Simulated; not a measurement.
# BrAg, PBEsol: a self-consistent calculation at fixed positions

Program: an electronic-structure code (development build), plane waves with its own PAW datasets. The cell matches entry 9011682 of the Crystallography Open Database, at 0.966 times its volume per atom.

## Input

Lengths are in Å, energies in eV and positions fractional. Keys for the starting density, mixing and convergence are left out.

```yaml
crystal:
  lattice:
    - [0.0, 2.852727, 2.852727]
    - [2.852727, 0.0, 2.852727]
    - [2.852727, 2.852727, 0.0]
  atoms:
    - { symbol: Br, position: [0.5, 0.5, 0.5] }
    - { symbol: Ag, position: [0.0, 0.0, 0.0] }
kpoints:
  mp_grid: { grid: [6, 6, 6], shift: [0.0, 0.0, 0.0] }
magnetization:
  spin_polarized: false
scf:
  occupations: { method: fermi_dirac, width: 0.0721 }
  lower_state_search: "off"
hamiltonian:
  pseudopotentials: { kind: paw }
  xc: pbesol
basis:
  ecutwfc: 420
```

## Result

- Free energy: -10259.2477 eV per cell, -5129.6239 eV per atom (its zero depends on the PAW datasets)
- Energy extrapolated to zero smearing: -10259.2473 eV per cell
- Valence electrons: 26
- k-points at the start of the run: 16
- Spin: not polarised

Electrons near each atom are the smooth valence density's integral over a sphere (radii in Å: Br 1.40, Ag 1.40). The spheres may overlap, only waves up to 11 Å⁻¹ are summed, and the values aren't ionic charges.

| Atom | Electrons |
|---|---|
| Br 1 | 6.07 |
| Ag 2 | 17.90 |

Long-wave Fourier components of the smooth valence density, as its integral over the cell times exp(-iG·r), in electrons:

| h k l | d, Å | Re | Im |
|---|---|---|---|
| 0 0 1 | 3.294 | 10.1 | 0.00 |
| 0 1 0 | 3.294 | 10.1 | 0.00 |
| 1 0 0 | 3.294 | 10.1 | 0.00 |
| 1 1 1 | 3.294 | 10.1 | 0.00 |
| 0 1 1 | 2.853 | 14.7 | 0.00 |
| 1 0 1 | 2.853 | 14.7 | 0.00 |
| 1 1 0 | 2.853 | 14.7 | 0.00 |
| 0 1 -1 | 2.017 | 9.33 | 0.00 |
| 1 0 -1 | 2.017 | 9.33 | 0.00 |
| 1 1 2 | 2.017 | 9.33 | 0.00 |
| 1 2 1 | 2.017 | 9.33 | 0.00 |
| 1 -1 0 | 2.017 | 9.33 | 0.00 |
| 2 1 1 | 2.017 | 9.33 | 0.00 |
| 0 1 2 | 1.720 | 6.49 | 0.00 |

This state isn't known to be the ground state.
